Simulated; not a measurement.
# Ba2F6AgW, r2SCAN: a self-consistent calculation at fixed positions

Program: an electronic-structure code (development build), plane waves with its own PAW datasets. The cell is a known structure type with other elements put in, at an estimated volume. It was generated, and needn't be a real material.

## Input

Lengths are in Å, energies in eV and positions fractional. Keys for the starting density, mixing and convergence are left out.

```yaml
crystal:
  lattice:
    - [0.0, 4.256685, 4.256685]
    - [4.256685, 0.0, 4.256685]
    - [4.256685, 4.256685, 0.0]
  atoms:
    - { symbol: Ba, position: [0.25, 0.25, 0.25] }
    - { symbol: Ba, position: [0.75, 0.75, 0.75] }
    - { symbol: F, position: [0.75, 0.25, 0.25] }
    - { symbol: F, position: [0.25, 0.75, 0.25] }
    - { symbol: F, position: [0.25, 0.75, 0.75] }
    - { symbol: F, position: [0.75, 0.25, 0.75] }
    - { symbol: F, position: [0.25, 0.25, 0.75] }
    - { symbol: F, position: [0.75, 0.75, 0.25] }
    - { symbol: Ag, position: [0.0, 0.0, 0.0] }
    - { symbol: W, position: [0.5, 0.5, 0.5] }
kpoints:
  mp_grid: { grid: [4, 4, 4], shift: [0.0, 0.0, 0.0] }
magnetization:
  spin_polarized: false
scf:
  occupations: { method: fermi_dirac, width: 0.0144 }
  lower_state_search: "off"
hamiltonian:
  pseudopotentials: { kind: paw }
  xc: r2scan
basis:
  ecutwfc: 500
```

## Result

- Free energy: -34791.4247 eV per cell, -3479.1425 eV per atom (its zero depends on the PAW datasets)
- Energy extrapolated to zero smearing: -34791.4157 eV per cell
- Valence electrons: 95
- k-points at the start of the run: 8
- Spin: not polarised

Electrons near each atom are the smooth valence density's integral over a sphere (radii in Å: Ba 1.40, F 0.96, Ag 1.40, W 1.40). The spheres may overlap, only waves up to 11 Å⁻¹ are summed, and the values aren't ionic charges.

| Atom | Electrons |
|---|---|
| Ba 1 | 7.32 |
| Ba 2 | 7.32 |
| F 3 | 6.77 |
| F 4 | 6.77 |
| F 5 | 6.77 |
| F 6 | 6.77 |
| F 7 | 6.77 |
| F 8 | 6.77 |
| Ag 9 | 18.47 |
| W 10 | 12.70 |

Long-wave Fourier components of the smooth valence density, as its integral over the cell times exp(-iG·r), in electrons:

| h k l | d, Å | Re | Im |
|---|---|---|---|
| 0 0 1 | 4.915 | 5.30 | 0.00 |
| 0 1 0 | 4.915 | 5.30 | 0.00 |
| 1 0 0 | 4.915 | 5.30 | 0.00 |
| 1 1 1 | 4.915 | 5.30 | 0.00 |
| 0 1 1 | 4.257 | 26.9 | 0.00 |
| 1 0 1 | 4.257 | 26.9 | 0.00 |
| 1 1 0 | 4.257 | 26.9 | 0.00 |
| 0 1 -1 | 3.010 | 16.2 | 0.00 |
| 1 0 -1 | 3.010 | 16.2 | 0.00 |
| 1 1 2 | 3.010 | 16.2 | 0.00 |
| 1 2 1 | 3.010 | 16.2 | 0.00 |
| 1 -1 0 | 3.010 | 16.2 | 0.00 |
| 2 1 1 | 3.010 | 16.2 | 0.00 |
| 0 1 2 | 2.567 | 5.14 | 0.00 |

This state isn't known to be the ground state.
